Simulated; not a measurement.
# Ta2O7SrLi2, r2SCAN: a self-consistent calculation at fixed positions

Program: an electronic-structure code (development build), plane waves with its own PAW datasets. The cell is disordered. It was generated, and needn't be a real material.

## Input

Lengths are in Å, energies in eV and positions fractional. Keys for the starting density, mixing and convergence are left out.

```yaml
crystal:
  lattice:
    - [5.159372, -0.217754, -0.271604]
    - [-0.539489, 5.147694, -0.095167]
    - [-0.260951, 0.057556, 5.411225]
  atoms:
    - { symbol: Ta, position: [0.526042, 0.145906, 0.090485] }
    - { symbol: Ta, position: [0.146823, 0.050915, 0.646685] }
    - { symbol: O, position: [0.569727, 0.172407, 0.520014] }
    - { symbol: O, position: [0.86949, 0.963088, 0.954174] }
    - { symbol: O, position: [0.408767, 0.742275, 0.879078] }
    - { symbol: O, position: [0.137856, 0.495371, 0.641648] }
    - { symbol: O, position: [0.429341, 0.425155, 0.597546] }
    - { symbol: O, position: [0.617829, 0.949887, 0.733985] }
    - { symbol: Sr, position: [0.070528, 0.463906, 0.087522] }
    - { symbol: O, position: [0.865936, 0.316272, 0.462981] }
    - { symbol: Li, position: [0.79203, 0.627966, 0.664518] }
    - { symbol: Li, position: [0.442497, 0.769439, 0.412137] }
kpoints:
  mp_grid: { grid: [4, 4, 4], shift: [0.5, 0.0, 0.0] }
magnetization:
  spin_polarized: false
scf:
  occupations: { method: fermi_dirac, width: 0.0236 }
  lower_state_search: "off"
hamiltonian:
  pseudopotentials: { kind: paw }
  xc: r2scan
basis:
  ecutwfc: 500
```

## Result

- Free energy: -27812.4013 eV per cell, -2317.7001 eV per atom (its zero depends on the PAW datasets)
- Energy extrapolated to zero smearing: -27812.3961 eV per cell
- Valence electrons: 84
- k-points at the start of the run: 32
- Spin: not polarised

Electrons near each atom are the smooth valence density's integral over a sphere (radii in Å: Ta 1.40, O 0.95, Sr 1.40, Li 1.40). The spheres may overlap, only waves up to 11 Å⁻¹ are summed, and the values aren't ionic charges.

| Atom | Electrons |
|---|---|
| Ta 1 | 11.01 |
| Ta 2 | 10.98 |
| O 3 | 5.69 |
| O 4 | 5.60 |
| O 5 | 5.59 |
| O 6 | 5.64 |
| O 7 | 5.62 |
| O 8 | 5.65 |
| Sr 9 | 8.21 |
| O 10 | 5.63 |
| Li 11 | 3.44 |
| Li 12 | 3.26 |

Long-wave Fourier components of the smooth valence density, as the integral over the cell of the density times exp(-iG·r), in electrons:

| h k l | d, Å | Re | Im |
|---|---|---|---|
| 0 0 1 | 5.389 | -4.20 | 16.9 |
| 0 1 0 | 5.121 | 7.24 | -12.5 |
| 1 0 0 | 5.090 | -6.28 | -3.59 |
| 1 -1 0 | 3.906 | -11.4 | 6.98 |
| 1 0 -1 | 3.905 | -5.47 | 2.04 |
| 0 1 -1 | 3.746 | 12.0 | 2.45 |
| 0 1 1 | 3.680 | -0.94 | 12.3 |
| 1 0 1 | 3.525 | 4.18 | 1.70 |
| 1 1 0 | 3.372 | -5.18 | 7.21 |
| 1 -1 -1 | 3.265 | 2.18 | -4.71 |
| 1 -1 1 | 3.069 | -7.01 | 13.0 |
| 1 1 -1 | 2.967 | -6.44 | 5.63 |
| 1 1 1 | 2.762 | -2.68 | 7.21 |
| 0 0 2 | 2.695 | 10.7 | -15.6 |

This state isn't known to be the ground state.
